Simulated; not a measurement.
# SeSr4P2, a composed functional: a self-consistent calculation at fixed positions

Program: an electronic-structure code (development build), plane waves with its own PAW datasets. The cell is a known structure type with other elements put in, at an estimated volume. It was generated, and needn't be a real material.

## Input

Lengths are in Å, energies in eV and positions fractional. Keys for the starting density, mixing and convergence are left out.

```yaml
crystal:
  lattice:
    - [3.098498, 5.366756, 0.0]
    - [-3.098498, 5.366756, 0.0]
    - [-3.098498, 1.788915, 9.811642]
  atoms:
    - { symbol: Se, position: [0.0, 0.0, 0.0] }
    - { symbol: Sr, position: [0.3921, 0.2158, 0.1763] }
    - { symbol: Sr, position: [0.6079, 0.7842, 0.8237] }
    - { symbol: P, position: [0.0884, 0.8232, 0.2652] }
    - { symbol: P, position: [0.9116, 0.1768, 0.7348] }
    - { symbol: Sr, position: [0.208, 0.584, 0.624] }
    - { symbol: Sr, position: [0.792, 0.416, 0.376] }
kpoints:
  mp_grid: { grid: [4, 4, 2], shift: [0.0, 0.0, 0.5] }
magnetization:
  spin_polarized: false
scf:
  occupations: { method: fermi_dirac, width: 0.0255 }
  lower_state_search: "off"
hamiltonian:
  pseudopotentials: { kind: paw }
  xc: { exchange: rpw86, correlation: lyp }
basis:
  ecutwfc: 420
```

## Result

- Free energy: -21369.1283 eV per cell, -3052.7326 eV per atom (its zero depends on the PAW datasets)
- Energy extrapolated to zero smearing: -21369.1233 eV per cell
- Valence electrons: 66
- k-points at the start of the run: 10
- Spin: not polarised

Electrons near each atom are the smooth valence density's integral over a sphere (radii in Å: Se 1.40, Sr 1.40, P 1.39). The spheres may overlap, only waves up to 11 Å⁻¹ are summed, and the values aren't ionic charges.

| Atom | Electrons |
|---|---|
| Se 1 | 14.82 |
| Sr 2 | 7.90 |
| Sr 3 | 7.90 |
| P 4 | 4.17 |
| P 5 | 4.17 |
| Sr 6 | 7.93 |
| Sr 7 | 7.93 |

Long-wave Fourier components of the smooth valence density, as its integral over the cell times exp(-iG·r), in electrons:

| h k l | d, Å | Re | Im |
|---|---|---|---|
| 0 0 1 | 9.812 | 9.71 | 0.00 |
| 0 1 1 | 5.280 | 13.0 | 0.00 |
| 1 0 0 | 5.280 | 13.0 | 0.00 |
| 1 1 0 | 5.280 | 13.0 | 0.00 |
| 0 1 0 | 5.042 | 7.97 | 0.00 |
| 1 1 1 | 5.042 | 7.97 | 0.00 |
| 1 0 -1 | 5.042 | 7.97 | 0.00 |
| 0 0 2 | 4.906 | -1.49 | 0.00 |
| 0 1 2 | 4.336 | 3.80 | 0.00 |
| 1 1 -1 | 4.336 | 3.80 | 0.00 |
| 1 0 1 | 4.336 | 3.80 | 0.00 |
| 0 1 -1 | 3.966 | 30.3 | 0.00 |
| 1 0 -2 | 3.966 | 30.3 | 0.00 |
| 1 1 2 | 3.966 | 30.3 | 0.00 |

This state isn't known to be the ground state.
